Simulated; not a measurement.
# O2H2, PBE: a self-consistent calculation at fixed positions

Program: an electronic-structure code (development build), plane waves with its own PAW datasets. The system is an isolated atom, molecule or cluster in a periodic box.

## Input

Lengths are in Å, energies in eV and positions fractional. Keys for the starting density, mixing and convergence are left out.

```yaml
crystal:
  lattice:
    - [12.664971, 0.0, 0.0]
    - [0.0, 11.082308, 0.0]
    - [0.0, 0.0, 11.412487]
  atoms:
    - { symbol: O, position: [0.472669992, 0.482529486, 0.455311798] }
    - { symbol: O, position: [0.544876934, 0.468877049, 0.544688202] }
    - { symbol: H, position: [0.410284393, 0.499868997, 0.49947782] }
    - { symbol: H, position: [0.589715607, 0.531122951, 0.528532477] }
kpoints:
  mp_grid: { grid: [1, 1, 1], shift: [0.0, 0.0, 0.0] }
magnetization:
  spin_polarized: false
scf:
  occupations: { method: gaussian, width: 0.0991 }
  lower_state_search: "off"
hamiltonian:
  pseudopotentials: { kind: paw }
  xc: pbe
basis:
  ecutwfc: 420
```

## Result

- Free energy: -1162.9268 eV per cell, -290.7317 eV per atom (its zero depends on the PAW datasets)
- Energy extrapolated to zero smearing: -1162.9268 eV per cell
- Valence electrons: 14
- k-points at the start of the run: 1
- Spin: not polarised

Electrons near each atom are the smooth valence density's integral over a sphere (radii in Å: O 0.95, H 0.66). The spheres may overlap, only waves up to 11 Å⁻¹ are summed, and the values aren't ionic charges.

| Atom | Electrons |
|---|---|
| O 1 | 5.95 |
| O 2 | 6.00 |
| H 3 | 1.09 |
| H 4 | 1.22 |

Long-wave Fourier components of the smooth valence density, as its integral over the cell times exp(-iG·r), in electrons:

| h k l | d, Å | Re | Im |
|---|---|---|---|
| 1 0 0 | 12.665 | -13.2 | 0.66 |
| 0 0 1 | 11.412 | -13.1 | 0.11 |
| 0 1 0 | 11.082 | -13.4 | -1.75 |
| 1 0 1 | 8.478 | 11.5 | -0.67 |
| 1 0 -1 | 8.478 | 13.2 | -0.56 |
| 1 1 0 | 8.340 | 12.8 | 1.05 |
| 1 -1 0 | 8.340 | 12.5 | -2.28 |
| 0 1 1 | 7.950 | 12.7 | 1.54 |
| 0 1 -1 | 7.950 | 12.5 | 1.72 |
| 1 1 1 | 6.734 | -11.3 | -0.84 |
| 1 1 -1 | 6.734 | -12.7 | -1.13 |
| 1 -1 1 | 6.734 | -10.8 | 2.04 |
| 1 -1 -1 | 6.734 | -12.6 | 2.20 |
| 2 0 0 | 6.332 | 10.9 | -1.14 |

This state isn't known to be the ground state.
